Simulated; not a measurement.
# CoPt2Cr, BLYP with spin-orbit coupling: a self-consistent calculation at fixed positions

Program: an electronic-structure code (development build), plane waves with its own PAW datasets. The cell is strained, with displaced atoms. It was generated, and needn't be a real material.

## Input

Lengths are in Å, energies in eV and positions fractional. Keys for the starting density, mixing and convergence are left out.

```yaml
crystal:
  lattice:
    - [3.710805, 0.016985, -0.004843]
    - [0.016985, 3.672514, 0.020162]
    - [-0.00475, 0.019777, 3.625053]
  atoms:
    - { symbol: Co, position: [0.520062, 0.516345, 0.981006] }
    - { symbol: Pt, position: [0.996524, 0.495092, 0.515716] }
    - { symbol: Pt, position: [0.491934, 0.997809, 0.509798] }
    - { symbol: Cr, position: [0.981515, 0.018984, 0.017894] }
kpoints:
  mp_grid: { grid: [5, 5, 5], shift: [0.0, 0.5, 0.5] }
magnetization:
  noncollinear: true
  spin_orbit: true
scf:
  occupations: { method: fermi_dirac }
hamiltonian:
  pseudopotentials: { kind: paw_fr }
  xc: blyp
basis:
  ecutwfc: 420
```

## Result

- Free energy: -33686.7133 eV per cell, -8421.6783 eV per atom (its zero depends on the PAW datasets)
- Energy extrapolated to zero smearing: -33686.5985 eV per cell
- Valence electrons: 67
- k-points at the start of the run: 63
- Spin: spinor wavefunctions, with every site's spin moment under 0.01 μB

Electrons near each atom are the smooth valence density's integral over a sphere (radii in Å: Co 1.39, Pt 1.40, Cr 1.40). The spheres may overlap, only waves up to 11 Å⁻¹ are summed, and the values aren't ionic charges.

| Atom | Electrons |
|---|---|
| Co 1 | 17.24 |
| Pt 2 | 17.51 |
| Pt 3 | 17.50 |
| Cr 4 | 13.92 |

Long-wave Fourier components of the smooth valence density, as its integral over the cell times exp(-iG·r), in electrons:

| h k l | d, Å | Re | Im |
|---|---|---|---|
| 1 0 0 | 3.711 | -3.20 | 2.62 |
| 0 1 0 | 3.672 | -3.24 | -0.06 |
| 0 0 1 | 3.625 | -0.96 | 2.47 |
| 1 1 0 | 2.622 | 1.12 | -3.81 |
| 1 -1 0 | 2.598 | 1.23 | 1.46 |
| 1 0 -1 | 2.596 | -3.06 | 4.70 |
| 0 1 1 | 2.594 | -3.43 | -2.33 |
| 1 0 1 | 2.590 | -3.16 | 0.74 |
| 0 1 -1 | 2.566 | -2.96 | 2.99 |
| 1 1 1 | 2.131 | 31.1 | -2.22 |
| 1 -1 -1 | 2.122 | 30.5 | 2.28 |
| 1 1 -1 | 2.119 | 30.2 | -0.74 |
| 1 -1 1 | 2.102 | 30.6 | 0.90 |
| 2 0 0 | 1.855 | 25.5 | -0.04 |

A later search on this cell and these settings reached a state 70 meV per atom lower, so the state above isn't the ground state.
